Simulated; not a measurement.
# Ni4CZn, revPBE0: a self-consistent calculation at fixed positions

Program: an electronic-structure code (development build), plane waves with its own PAW datasets. The cell is a known structure type with other elements put in, at an estimated volume. It was generated, and needn't be a real material.

## Input

Lengths are in Å, energies in eV and positions fractional. Keys for the starting density, mixing and convergence are left out.

```yaml
crystal:
  lattice:
    - [0.0, 3.225777, 3.225777]
    - [3.225777, 0.0, 3.225777]
    - [3.225777, 3.225777, 0.0]
  atoms:
    - { symbol: Ni, position: [0.625, 0.625, 0.625] }
    - { symbol: Ni, position: [0.125, 0.625, 0.625] }
    - { symbol: Ni, position: [0.625, 0.625, 0.125] }
    - { symbol: Ni, position: [0.625, 0.125, 0.625] }
    - { symbol: C, position: [0.0, 0.0, 0.0] }
    - { symbol: Zn, position: [0.25, 0.25, 0.25] }
kpoints:
  mp_grid: { grid: [3, 3, 3], shift: [0, 0, 0] }
magnetization:
  spin_polarized: false
scf:
  occupations: { method: fermi_dirac }
hamiltonian:
  pseudopotentials: { kind: paw }
  xc: revpbe0
basis:
  ecutwfc: 420
```

## Result

The hybrid ran on the mesh above. Its free energy and density were then corrected to a 5×5×5 mesh, by adding the change that a revPBE run showed between the two meshes.

- Free energy: -26928.1712 eV per cell, -4488.0285 eV per atom (its zero depends on the PAW datasets)
- Valence electrons: 88
- k-points at the start of the run: 4
- Spin: not polarised

Electrons near each atom are the smooth valence density's integral over a sphere (radii in Å: Ni 1.38, C 1.06, Zn 1.40). The spheres may overlap, only waves up to 11 Å⁻¹ are summed, and the values aren't ionic charges.

| Atom | Electrons |
|---|---|
| Ni 1 | 18.07 |
| Ni 2 | 18.07 |
| Ni 3 | 18.07 |
| Ni 4 | 18.07 |
| C 5 | 3.01 |
| Zn 6 | 11.30 |

Long-wave Fourier components of the smooth valence density, as its integral over the cell times exp(-iG·r), in electrons:

| h k l | d, Å | Re | Im |
|---|---|---|---|
| 0 1 0 | 3.725 | -18.4 | 11.7 |
| 1 0 0 | 3.725 | -18.4 | 11.7 |
| 0 0 1 | 3.725 | -18.4 | 11.7 |
| 1 1 1 | 3.725 | -18.4 | -11.7 |
| 0 1 1 | 3.226 | -6.37 | 0.00 |
| 1 0 1 | 3.226 | -6.37 | 0.00 |
| 1 1 0 | 3.226 | -6.37 | 0.00 |
| 1 -1 0 | 2.281 | 8.49 | 0.00 |
| 0 1 -1 | 2.281 | 8.49 | 0.00 |
| 1 0 -1 | 2.281 | 8.49 | 0.00 |
| 1 2 1 | 2.281 | 8.49 | 0.00 |
| 2 1 1 | 2.281 | 8.49 | 0.00 |
| 1 1 2 | 2.281 | 8.49 | 0.00 |
| 0 2 1 | 1.945 | 15.4 | 20.8 |

This state isn't known to be the ground state.
